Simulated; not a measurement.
# Ni4Ga2O10, r2SCAN: a self-consistent calculation at fixed positions

Program: an electronic-structure code (development build), plane waves with its own PAW datasets. The cell is a known structure type with other elements put in, then strained and with its atoms displaced. It was generated, and needn't be a real material.

## Input

Lengths are in Å, energies in eV and positions fractional. Keys for the starting density, mixing and convergence are left out.

```yaml
crystal:
  lattice:
    - [0.071851, -0.067409, 4.81672]
    - [3.924056, -5.200289, 2.537964]
    - [3.872187, 5.215705, -2.420997]
  atoms:
    - { symbol: Ni, position: [0.883514, 0.366845, 0.036122] }
    - { symbol: Ni, position: [0.185539, 0.633082, 0.94713] }
    - { symbol: Ni, position: [0.878419, 0.953853, 0.627511] }
    - { symbol: Ni, position: [0.194826, 0.058123, 0.360167] }
    - { symbol: Ga, position: [0.381416, 0.149493, 0.862035] }
    - { symbol: Ga, position: [0.668611, 0.850952, 0.14671] }
    - { symbol: O, position: [0.186318, 0.36547, 0.964823] }
    - { symbol: O, position: [0.640522, 0.633565, 0.053821] }
    - { symbol: O, position: [0.192324, 0.040781, 0.631051] }
    - { symbol: O, position: [0.61797, 0.953818, 0.365589] }
    - { symbol: O, position: [0.674667, 0.176088, 0.835377] }
    - { symbol: O, position: [0.010377, 0.816414, 0.157237] }
    - { symbol: O, position: [0.015721, 0.307961, 0.314957] }
    - { symbol: O, position: [0.006696, 0.688498, 0.692619] }
    - { symbol: O, position: [0.437529, 0.989094, 0.012105] }
    - { symbol: O, position: [0.53727, 0.491238, 0.500066] }
kpoints:
  mp_grid: { grid: [4, 3, 3], shift: [0.0, 0.0, 0.5] }
magnetization:
  spin_polarized: false
scf:
  occupations: { method: fermi_dirac }
  lower_state_search: "off"
hamiltonian:
  pseudopotentials: { kind: paw }
  xc: r2scan
basis:
  ecutwfc: 500
```

## Result

- Free energy: -36615.3883 eV per cell, -2288.4618 eV per atom (its zero depends on the PAW datasets)
- Energy extrapolated to zero smearing: -36615.0922 eV per cell
- Valence electrons: 158
- k-points at the start of the run: 19
- Spin: not polarised

Electrons near each atom are the smooth valence density's integral over a sphere (radii in Å: Ni 1.38, Ga 1.40, O 0.95). The spheres may overlap, only waves up to 11 Å⁻¹ are summed, and the values aren't ionic charges.

| Atom | Electrons |
|---|---|
| Ni 1 | 18.88 |
| Ni 2 | 18.35 |
| Ni 3 | 18.38 |
| Ni 4 | 18.31 |
| Ga 5 | 16.95 |
| Ga 6 | 19.06 |
| O 7 | 6.11 |
| O 8 | 6.10 |
| O 9 | 5.91 |
| O 10 | 6.08 |
| O 11 | 5.96 |
| O 12 | 5.98 |
| O 13 | 5.51 |
| O 14 | 5.48 |
| O 15 | 6.20 |
| O 16 | 5.15 |

Long-wave Fourier components of the smooth valence density, as its integral over the cell times exp(-iG·r), in electrons:

| h k l | d, Å | Re | Im |
|---|---|---|---|
| 0 0 1 | 6.239 | 29.1 | -0.49 |
| 0 1 0 | 6.211 | 26.8 | -0.85 |
| 0 1 -1 | 5.173 | -34.7 | 2.41 |
| 1 1 -1 | 4.412 | 14.8 | -9.87 |
| 1 0 0 | 4.319 | 20.6 | -4.99 |
| 1 1 0 | 4.152 | -14.9 | -0.77 |
| 1 0 -1 | 4.042 | -8.72 | -2.66 |
| 0 1 1 | 3.897 | -26.7 | -0.96 |
| 1 2 -1 | 3.272 | 1.20 | -4.17 |
| 1 1 -2 | 3.225 | -2.10 | -0.68 |
| 1 0 1 | 3.204 | 0.34 | 0.20 |
| 0 1 -2 | 3.159 | -52.8 | 0.70 |
| 0 2 -1 | 3.148 | -48.8 | 0.42 |
| 1 -1 0 | 3.146 | 0.01 | -1.78 |

This state isn't known to be the ground state.
